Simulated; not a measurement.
# O3PrCr, HSE06: a self-consistent calculation at fixed positions

Program: an electronic-structure code (development build), plane waves with its own PAW datasets. The cell matches entry 4124863 of the Crystallography Open Database, at 1.025 times its volume per atom.

## Input

Lengths are in Å, energies in eV and positions fractional. Keys for the starting density, mixing and convergence are left out.

```yaml
crystal:
  lattice:
    - [3.92174772, 0.0, 0.0]
    - [0.0, 3.92174772, 0.0]
    - [0.0, 0.0, 3.92174772]
  atoms:
    - { symbol: O, position: [0.5, 0.5, 0.0] }
    - { symbol: O, position: [0.0, 0.5, 0.5] }
    - { symbol: O, position: [0.5, 0.0, 0.5] }
    - { symbol: Pr, position: [0.0, 0.0, 0.0], spin: 2.0 }
    - { symbol: Cr, position: [0.5, 0.5, 0.5], spin: -3.0 }
kpoints:
  mp_grid: { grid: [5, 5, 5], shift: [0, 0, 0] }
magnetization:
  spin_polarized: true
scf:
  occupations: { method: fermi_dirac, width: 0.0529 }
hamiltonian:
  pseudopotentials: { kind: paw }
  xc: hse06
basis:
  ecutwfc: 420
```

## Result

- Free energy: -12022.8850 eV per cell, -2404.5770 eV per atom (its zero depends on the PAW datasets)
- Energy extrapolated to zero smearing: -12022.8850 eV per cell
- Valence electrons: 45
- k-points at the start of the run: 10
- Spin: collinear
- Total spin moment of the cell: about -1.0 μB

Electrons near each atom are the smooth valence density's integral over a sphere (radii in Å: O 0.95, Pr 1.40, Cr 1.40). The spheres may overlap, only waves up to 11 Å⁻¹ are summed, and the values aren't ionic charges. The spin moments are the program's own, from other spheres that don't overlap.

| Atom | Electrons | Spin moment, μB |
|---|---|---|
| O 1 | 5.76 | -0.04 |
| O 2 | 5.76 | -0.04 |
| O 3 | 5.76 | -0.04 |
| Pr 4 | 10.13 | 1.96 |
| Cr 5 | 14.29 | -2.39 |

Long-wave Fourier components of the smooth valence density, as its integral over the cell times exp(-iG·r), in electrons:

| h k l | d, Å | Re | Im |
|---|---|---|---|
| 0 0 1 | 3.922 | -8.37 | 0.00 |
| 0 1 0 | 3.922 | -8.37 | 0.00 |
| 1 0 0 | 3.922 | -8.37 | 0.00 |
| 0 1 1 | 2.773 | 9.41 | 0.00 |
| 0 1 -1 | 2.773 | 9.39 | 0.00 |
| 1 0 1 | 2.773 | 9.41 | 0.00 |
| 1 0 -1 | 2.773 | 9.39 | 0.00 |
| 1 1 0 | 2.773 | 9.41 | 0.00 |
| 1 -1 0 | 2.773 | 9.39 | 0.00 |
| 1 1 1 | 2.264 | 6.64 | 0.00 |
| 1 1 -1 | 2.264 | 6.59 | 0.00 |
| 1 -1 1 | 2.264 | 6.59 | 0.00 |
| 1 -1 -1 | 2.264 | 6.59 | 0.00 |
| 0 0 2 | 1.961 | 17.5 | 0.00 |

This state isn't known to be the ground state. A hybrid can settle in a wrong state on a partly filled d or f shell, so these values are doubtful.
